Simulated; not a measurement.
# Mg4Eu2, PBE: a self-consistent calculation at fixed positions

Program: an electronic-structure code (development build), plane waves with its own PAW datasets. The cell is a known structure type with other elements put in, at an estimated volume. It was generated, and needn't be a real material.

## Input

Lengths are in Å, energies in eV and positions fractional. Keys for the starting density, mixing and convergence are left out.

```yaml
crystal:
  lattice:
    - [0.0, 4.37995968, 4.37995968]
    - [4.37995968, 0.0, 4.37995968]
    - [4.37995968, 4.37995968, 0.0]
  atoms:
    - { symbol: Mg, position: [0.625, 0.625, 0.625] }
    - { symbol: Mg, position: [0.125, 0.625, 0.625] }
    - { symbol: Mg, position: [0.625, 0.625, 0.125] }
    - { symbol: Mg, position: [0.625, 0.125, 0.625] }
    - { symbol: Eu, position: [0.0, 0.0, 0.0] }
    - { symbol: Eu, position: [0.25, 0.25, 0.25] }
kpoints:
  mp_grid: { grid: [4, 4, 4], shift: [0.0, 0.0, 0.0] }
magnetization:
  spin_polarized: true
scf:
  occupations: { method: gaussian, width: 0.027 }
hamiltonian:
  pseudopotentials: { kind: paw }
  xc: pbe
basis:
  ecutwfc: 420
```

## Result

- Free energy: -25228.9112 eV per cell, -4204.8185 eV per atom (its zero depends on the PAW datasets)
- Energy extrapolated to zero smearing: -25228.9101 eV per cell
- Valence electrons: 74
- k-points at the start of the run: 8
- Spin: collinear
- Total spin moment of the cell: about 15.0 μB

Electrons near each atom are the smooth valence density's integral over a sphere (radii in Å: Mg 1.40, Eu 1.40). The spheres may overlap, only waves up to 11 Å⁻¹ are summed, and the values aren't ionic charges. The spin moments are the program's own, from other spheres that don't overlap.

| Atom | Electrons | Spin moment, μB |
|---|---|---|
| Mg 1 | 8.90 | 0.04 |
| Mg 2 | 8.90 | 0.04 |
| Mg 3 | 8.90 | 0.04 |
| Mg 4 | 8.90 | 0.04 |
| Eu 5 | 14.79 | 6.99 |
| Eu 6 | 14.79 | 6.99 |

Long-wave Fourier components of the smooth valence density, as its integral over the cell times exp(-iG·r), in electrons:

| h k l | d, Å | Re | Im |
|---|---|---|---|
| 0 0 1 | 5.058 | 1.29 | -1.29 |
| 0 1 0 | 5.058 | 1.29 | -1.29 |
| 1 0 0 | 5.058 | 1.29 | -1.29 |
| 1 1 1 | 5.058 | 1.29 | 1.29 |
| 1 2 1 | 3.097 | 19.9 | 0.00 |
| 2 1 1 | 3.097 | 19.9 | 0.00 |
| 0 1 -1 | 3.097 | 19.9 | 0.00 |
| 1 0 -1 | 3.097 | 19.9 | 0.00 |
| 1 1 2 | 3.097 | 19.9 | 0.00 |
| 1 -1 0 | 3.097 | 19.9 | 0.00 |
| 0 1 2 | 2.641 | 18.1 | 18.1 |
| 0 2 1 | 2.641 | 18.1 | 18.1 |
| 1 0 2 | 2.641 | 18.1 | 18.1 |
| 1 1 -1 | 2.641 | 18.1 | -18.1 |

This state isn't known to be the ground state.
